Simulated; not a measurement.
# Au4Y6, PBE0: a self-consistent calculation at fixed positions

Program: an electronic-structure code (development build), plane waves with its own PAW datasets. The cell is strained, with displaced atoms. It was generated, and needn't be a real material.

## Input

Lengths are in Å, energies in eV and positions fractional. Keys for the starting density, mixing and convergence are left out.

```yaml
crystal:
  lattice:
    - [7.585216, -0.227012, 0.258482]
    - [-0.227012, 8.218525, 0.007378]
    - [0.125312, 0.003577, 3.695032]
  atoms:
    - { symbol: Au, position: [0.668089, 0.141021, 0.01214] }
    - { symbol: Au, position: [0.905307, 0.626304, 0.012102] }
    - { symbol: Au, position: [0.375663, 0.885066, 0.053894] }
    - { symbol: Au, position: [0.141872, 0.380278, 0.064916] }
    - { symbol: "Y", position: [0.001914, 0.027077, 0.952674] }
    - { symbol: "Y", position: [0.529135, 0.523541, 0.916045] }
    - { symbol: "Y", position: [0.204261, 0.688516, 0.470955] }
    - { symbol: "Y", position: [0.362662, 0.164942, 0.448233] }
    - { symbol: "Y", position: [0.855534, 0.350943, 0.529209] }
    - { symbol: "Y", position: [0.676148, 0.819932, 0.558114] }
kpoints:
  mp_grid: { grid: [2, 1, 3], shift: [0, 0, 0] }
magnetization:
  spin_polarized: false
scf:
  occupations: { method: fermi_dirac, width: 0.0255 }
hamiltonian:
  pseudopotentials: { kind: paw }
  xc: pbe0
basis:
  ecutwfc: 420
```

## Result

The hybrid ran on the mesh above. Its free energy and density were then corrected to a 3×3×5 mesh, by adding the change that a PBE run showed between the two meshes.

- Free energy: -75707.2430 eV per cell, -7570.7243 eV per atom (its zero depends on the PAW datasets)
- Valence electrons: 142
- k-points at the start of the run: 4
- Spin: not polarised

Electrons near each atom are the smooth valence density's integral over a sphere (radii in Å: Au 1.40, Y 1.40). The spheres may overlap, only waves up to 11 Å⁻¹ are summed, and the values aren't ionic charges.

| Atom | Electrons |
|---|---|
| Au 1 | 18.09 |
| Au 2 | 18.06 |
| Au 3 | 18.17 |
| Au 4 | 18.05 |
| Y 5 | 8.90 |
| Y 6 | 8.94 |
| Y 7 | 9.03 |
| Y 8 | 8.92 |
| Y 9 | 9.03 |
| Y 10 | 8.92 |

Long-wave Fourier components of the smooth valence density, as its integral over the cell times exp(-iG·r), in electrons:

| h k l | d, Å | Re | Im |
|---|---|---|---|
| 0 1 0 | 8.208 | -1.26 | -0.09 |
| 1 0 0 | 7.563 | 2.72 | 0.38 |
| 1 -1 0 | 5.729 | -26.5 | 2.86 |
| 1 1 0 | 5.409 | -18.8 | -1.52 |
| 0 2 0 | 4.104 | -2.18 | -3.20 |
| 2 0 0 | 3.781 | -4.29 | 2.83 |
| 1 -2 0 | 3.698 | -20.1 | 0.34 |
| 0 0 1 | 3.689 | 39.8 | -6.95 |
| 1 2 0 | 3.523 | 23.4 | -3.83 |
| 2 -1 0 | 3.512 | 12.8 | -0.17 |
| 1 0 1 | 3.408 | -6.76 | 0.74 |
| 0 1 1 | 3.371 | -2.04 | -2.92 |
| 2 1 0 | 3.362 | -21.5 | 8.65 |
| 0 1 -1 | 3.358 | 3.09 | -0.96 |

This state isn't known to be the ground state.
